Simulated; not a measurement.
# Ag2Nd2, PBE +U: a self-consistent calculation at fixed positions

Program: an electronic-structure code (development build), plane waves with its own PAW datasets. The cell matches entry 1509479 of the Crystallography Open Database, at 1.040 times its volume per atom.

## Input

Lengths are in Å, energies in eV and positions fractional. Keys for the starting density, mixing and convergence are left out.

```yaml
crystal:
  lattice:
    - [3.77953356, 3.77953356, 0.0]
    - [0.0, 3.77953356, 3.77953356]
    - [3.77953356, 0.0, 3.77953356]
  atoms:
    - { symbol: Ag, position: [0.0, 0.0, 0.0] }
    - { symbol: Ag, position: [0.5, 0.5, 0.5] }
    - { symbol: Nd, position: [0.25, 0.25, 0.25], spin: 3.0 }
    - { symbol: Nd, position: [0.75, 0.75, 0.75], spin: 3.0 }
kpoints:
  mp_grid: { grid: [4, 4, 4], shift: [0.0, 0.0, 0.0] }
magnetization:
  spin_polarized: true
scf:
  occupations: { method: cold, width: 0.1082 }
hamiltonian:
  pseudopotentials: { kind: paw }
  xc: pbe
  hubbard:
    projectors: all-electron-ortho-atomic
    sites: [{ species: Nd, l: f, u_eff: 3.8 }]
basis:
  ecutwfc: 420
```

## Result

- Free energy: -29842.8981 eV per cell, -7460.7245 eV per atom (its zero depends on the PAW datasets)
- Energy extrapolated to zero smearing: -29842.8908 eV per cell
- Valence electrons: 66
- k-points at the start of the run: 36 (the crystal's symmetry wasn't imposed)
- Spin: collinear
- Total spin moment of the cell: about 7.1 μB

Electrons near each atom are the smooth valence density's integral over a sphere (radii in Å: Ag 1.40, Nd 1.40). The spheres may overlap, only waves up to 11 Å⁻¹ are summed, and the values aren't ionic charges. The spin moments are the program's own, from other spheres that don't overlap.

| Atom | Electrons | Spin moment, μB |
|---|---|---|
| Ag 1 | 18.07 | 0.03 |
| Ag 2 | 18.07 | 0.03 |
| Nd 3 | 11.46 | 3.32 |
| Nd 4 | 11.46 | 3.32 |

Long-wave Fourier components of the smooth valence density, as its integral over the cell times exp(-iG·r), in electrons:

| h k l | d, Å | Re | Im |
|---|---|---|---|
| 0 1 1 | 3.780 | 12.5 | 0.00 |
| 1 0 1 | 3.780 | 12.5 | 0.00 |
| 1 1 0 | 3.780 | 12.5 | 0.00 |
| 1 2 1 | 2.672 | 34.1 | 0.00 |
| 2 1 1 | 2.672 | 34.1 | 0.00 |
| 0 1 -1 | 2.672 | 34.1 | 0.00 |
| 1 0 -1 | 2.672 | 34.1 | 0.00 |
| 1 1 2 | 2.672 | 34.1 | 0.00 |
| 1 -1 0 | 2.672 | 34.1 | 0.00 |
| 0 0 2 | 2.182 | 10.5 | 0.00 |
| 0 2 0 | 2.182 | 10.5 | 0.00 |
| 2 0 0 | 2.182 | 10.5 | 0.00 |
| 2 2 2 | 2.182 | 10.5 | 0.00 |
| 0 2 2 | 1.890 | 20.8 | 0.00 |

This state isn't known to be the ground state. An open f shell has many self-consistent states, and a run often ends in a higher one.
